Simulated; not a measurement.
# Ca2Ti2Si2O10, a composed functional: a self-consistent calculation at fixed positions

Program: an electronic-structure code (development build), plane waves with its own PAW datasets. The cell matches entry 9001794 of the Crystallography Open Database, at 0.961 times its volume per atom.

## Input

Lengths are in Å, energies in eV and positions fractional. Keys for the starting density, mixing and convergence are left out.

```yaml
crystal:
  lattice:
    - [-6.79919863, 0.0, 0.0]
    - [-1.23779119, -4.25413639, 2.9080111]
    - [-1.23779119, 4.25413639, 2.9080111]
  atoms:
    - { symbol: Ca, position: [0.75, 0.8334, 0.1666] }
    - { symbol: Ca, position: [0.25, 0.1666, 0.8334] }
    - { symbol: Ti, position: [0.5, 0.5, 0.5] }
    - { symbol: Ti, position: [0.0, 0.5, 0.5] }
    - { symbol: Si, position: [0.25, 0.812, 0.188] }
    - { symbol: Si, position: [0.75, 0.188, 0.812] }
    - { symbol: O, position: [0.25, 0.439, 0.561] }
    - { symbol: O, position: [0.75, 0.561, 0.439] }
    - { symbol: O, position: [0.078, 0.1078, 0.2502] }
    - { symbol: O, position: [0.422, 0.7498, 0.8922] }
    - { symbol: O, position: [0.922, 0.8922, 0.7498] }
    - { symbol: O, position: [0.578, 0.2502, 0.1078] }
    - { symbol: O, position: [0.608, 0.175, 0.607] }
    - { symbol: O, position: [0.892, 0.393, 0.825] }
    - { symbol: O, position: [0.392, 0.825, 0.393] }
    - { symbol: O, position: [0.108, 0.607, 0.175] }
kpoints:
  mp_grid: { grid: [3, 4, 4], shift: [0.0, 0.0, 0.0] }
magnetization:
  spin_polarized: false
scf:
  occupations: { method: tetrahedron }
  lower_state_search: "off"
hamiltonian:
  pseudopotentials: { kind: paw }
  xc: { exchange: b88, correlation: vwn5 }
basis:
  ecutwfc: 420
```

## Result

- Free energy: -15837.6602 eV per cell, -989.8538 eV per atom (its zero depends on the PAW datasets)
- Valence electrons: 112
- k-points at the start of the run: 17
- Spin: not polarised

Electrons near each atom are the smooth valence density's integral over a sphere (radii in Å: Ca 1.40, Ti 1.40, Si 1.40, O 0.95). The spheres may overlap, only waves up to 11 Å⁻¹ are summed, and the values aren't ionic charges.

| Atom | Electrons |
|---|---|
| Ca 1 | 8.63 |
| Ca 2 | 8.63 |
| Ti 3 | 12.53 |
| Ti 4 | 12.53 |
| Si 5 | 7.61 |
| Si 6 | 7.61 |
| O 7 | 5.92 |
| O 8 | 5.92 |
| O 9 | 5.93 |
| O 10 | 5.93 |
| O 11 | 5.93 |
| O 12 | 5.93 |
| O 13 | 5.95 |
| O 14 | 5.95 |
| O 15 | 5.95 |
| O 16 | 5.95 |

Long-wave Fourier components of the smooth valence density, as its integral over the cell times exp(-iG·r), in electrons:

| h k l | d, Å | Re | Im |
|---|---|---|---|
| 0 0 1 | 4.801 | -14.7 | 0.00 |
| 0 1 0 | 4.801 | -14.7 | 0.00 |
| 1 0 1 | 4.593 | 3.85 | 0.00 |
| 1 1 0 | 4.593 | -3.85 | 0.00 |
| 0 1 -1 | 4.254 | 9.65 | 0.00 |
| 1 1 -1 | 3.518 | -0.04 | 0.00 |
| 1 -1 1 | 3.518 | 0.04 | 0.00 |
| 1 0 -1 | 3.325 | 1.61 | 0.00 |
| 1 -1 0 | 3.325 | -1.61 | 0.00 |
| 2 0 0 | 3.128 | 5.97 | 0.00 |
| 2 0 1 | 3.123 | -24.4 | 0.00 |
| 2 1 0 | 3.123 | -24.4 | 0.00 |
| 0 1 1 | 2.908 | 28.1 | 0.00 |
| 2 1 1 | 2.728 | -7.10 | 0.00 |

This state isn't known to be the ground state.
